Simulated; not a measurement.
# Rb4F4, r2SCAN: a self-consistent calculation at fixed positions

Program: an electronic-structure code (development build), plane waves with its own PAW datasets. The cell is strained, with displaced atoms. It was generated, and needn't be a real material.

## Input

Lengths are in Å, energies in eV and positions fractional. Keys for the starting density, mixing and convergence are left out.

```yaml
crystal:
  lattice:
    - [-2.956119, 5.971308, 2.929029]
    - [2.859671, -2.963197, 5.716695]
    - [2.69489, 2.843715, 0.022649]
  atoms:
    - { symbol: Rb, position: [0.019946, 0.970682, 0.012065] }
    - { symbol: Rb, position: [0.998444, 0.499556, 0.529573] }
    - { symbol: Rb, position: [0.513938, 0.748194, 0.709797] }
    - { symbol: Rb, position: [0.544885, 0.275108, 0.227674] }
    - { symbol: F, position: [0.237171, 0.381349, 0.848569] }
    - { symbol: F, position: [0.256386, 0.87344, 0.363915] }
    - { symbol: F, position: [0.735508, 0.139559, 0.604973] }
    - { symbol: F, position: [0.730067, 0.647026, 0.154354] }
kpoints:
  mp_grid: { grid: [3, 3, 5], shift: [0.0, 0.0, 0.0] }
magnetization:
  spin_polarized: false
scf:
  occupations: { method: cold, width: 0.0206 }
  lower_state_search: "off"
hamiltonian:
  pseudopotentials: { kind: paw }
  xc: r2scan
basis:
  ecutwfc: 500
```

## Result

- Free energy: -16361.8812 eV per cell, -2045.2352 eV per atom (its zero depends on the PAW datasets)
- Energy extrapolated to zero smearing: -16361.8812 eV per cell
- Valence electrons: 64
- k-points at the start of the run: 23
- Spin: not polarised

Electrons near each atom are the smooth valence density's integral over a sphere (radii in Å: Rb 1.40, F 0.96). The spheres may overlap, only waves up to 11 Å⁻¹ are summed, and the values aren't ionic charges.

| Atom | Electrons |
|---|---|
| Rb 1 | 7.48 |
| Rb 2 | 7.48 |
| Rb 3 | 7.51 |
| Rb 4 | 7.49 |
| F 5 | 6.69 |
| F 6 | 6.71 |
| F 7 | 6.71 |
| F 8 | 6.73 |

Long-wave Fourier components of the smooth valence density, as the integral over the cell of the density times exp(-iG·r), in electrons:

| h k l | d, Å | Re | Im |
|---|---|---|---|
| 0 1 0 | 6.921 | -1.35 | 1.88 |
| 1 0 0 | 6.779 | -1.00 | 1.76 |
| 1 -1 0 | 5.368 | -1.04 | -0.79 |
| 1 1 0 | 4.446 | 1.73 | -0.55 |
| 1 0 1 | 3.809 | 3.74 | -0.16 |
| 0 0 1 | 3.711 | -2.35 | -0.47 |
| 0 2 0 | 3.460 | -2.49 | 3.54 |
| 1 -1 1 | 3.431 | 0.10 | -3.47 |
| 2 0 0 | 3.389 | -5.15 | -7.53 |
| 1 -2 0 | 3.345 | -4.49 | -7.08 |
| 0 1 1 | 3.326 | 2.93 | -1.74 |
| 2 -1 0 | 3.296 | 1.09 | -0.81 |
| 1 1 1 | 3.250 | -4.97 | -2.45 |
| 0 1 -1 | 3.218 | -5.29 | 2.13 |

This state isn't known to be the ground state.
